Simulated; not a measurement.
# Na4I2Cl2, HSE06: a self-consistent calculation at fixed positions

Program: an electronic-structure code (development build), plane waves with its own PAW datasets. The cell is a known structure type with other elements put in, then strained and with its atoms displaced. It was generated, and needn't be a real material.

## Input

Lengths are in Å, energies in eV and positions fractional. Keys for the starting density, mixing and convergence are left out.

```yaml
crystal:
  lattice:
    - [4.435472, 0.001202, -0.033455]
    - [0.00205, 7.61536, 0.027146]
    - [-0.055208, -2.584538, 7.360334]
  atoms:
    - { symbol: Na, position: [0.976221, 0.739362, 0.219748] }
    - { symbol: Na, position: [0.473697, 0.782924, 0.76866] }
    - { symbol: Na, position: [0.042504, 0.190914, 0.776823] }
    - { symbol: Na, position: [0.539521, 0.205305, 0.21175] }
    - { symbol: I, position: [0.524506, 0.50352, 0.013304] }
    - { symbol: I, position: [0.001554, 0.469461, 0.483529] }
    - { symbol: Cl, position: [0.007862, 0.946685, 0.010645] }
    - { symbol: Cl, position: [0.498489, 0.057062, 0.518443] }
kpoints:
  mp_grid: { grid: [2, 2, 1], shift: [0, 0, 0] }
magnetization:
  spin_polarized: false
scf:
  occupations: { method: fermi_dirac }
hamiltonian:
  pseudopotentials: { kind: paw }
  xc: hse06
basis:
  ecutwfc: 420
```

## Result

The hybrid ran on the mesh above. Its free energy and density were then corrected to a 4×3×3 mesh, by adding the change that a PBE run showed between the two meshes.

- Free energy: -23153.7180 eV per cell, -2894.2148 eV per atom (its zero depends on the PAW datasets)
- Valence electrons: 84
- k-points at the start of the run: 4
- Spin: not polarised

Electrons near each atom are the smooth valence density's integral over a sphere (radii in Å: Na 1.40, I 1.40, Cl 1.28). The spheres may overlap, only waves up to 11 Å⁻¹ are summed, and the values aren't ionic charges.

| Atom | Electrons |
|---|---|
| Na 1 | 8.25 |
| Na 2 | 8.14 |
| Na 3 | 8.15 |
| Na 4 | 8.17 |
| I 5 | 15.19 |
| I 6 | 15.14 |
| Cl 7 | 6.24 |
| Cl 8 | 6.20 |

Long-wave Fourier components of the smooth valence density, as its integral over the cell times exp(-iG·r), in electrons:

| h k l | d, Å | Re | Im |
|---|---|---|---|
| 0 0 1 | 7.369 | 5.76 | -2.42 |
| 0 1 0 | 7.194 | -12.4 | -2.09 |
| 0 1 -1 | 6.279 | 0.79 | 0.77 |
| 0 1 1 | 4.467 | 0.85 | 11.2 |
| 1 0 0 | 4.435 | 0.13 | 1.34 |
| 0 1 -2 | 3.828 | -20.6 | -1.50 |
| 1 0 -1 | 3.825 | -20.6 | 3.51 |
| 1 -1 0 | 3.783 | -1.26 | -3.53 |
| 1 0 1 | 3.775 | -8.60 | 0.43 |
| 1 1 0 | 3.768 | -1.22 | -1.51 |
| 0 2 -1 | 3.754 | -1.67 | 0.21 |
| 0 0 2 | 3.684 | 5.71 | -3.15 |
| 1 1 -1 | 3.638 | 4.14 | -0.81 |
| 1 -1 1 | 3.607 | 6.09 | -1.05 |

This state isn't known to be the ground state.
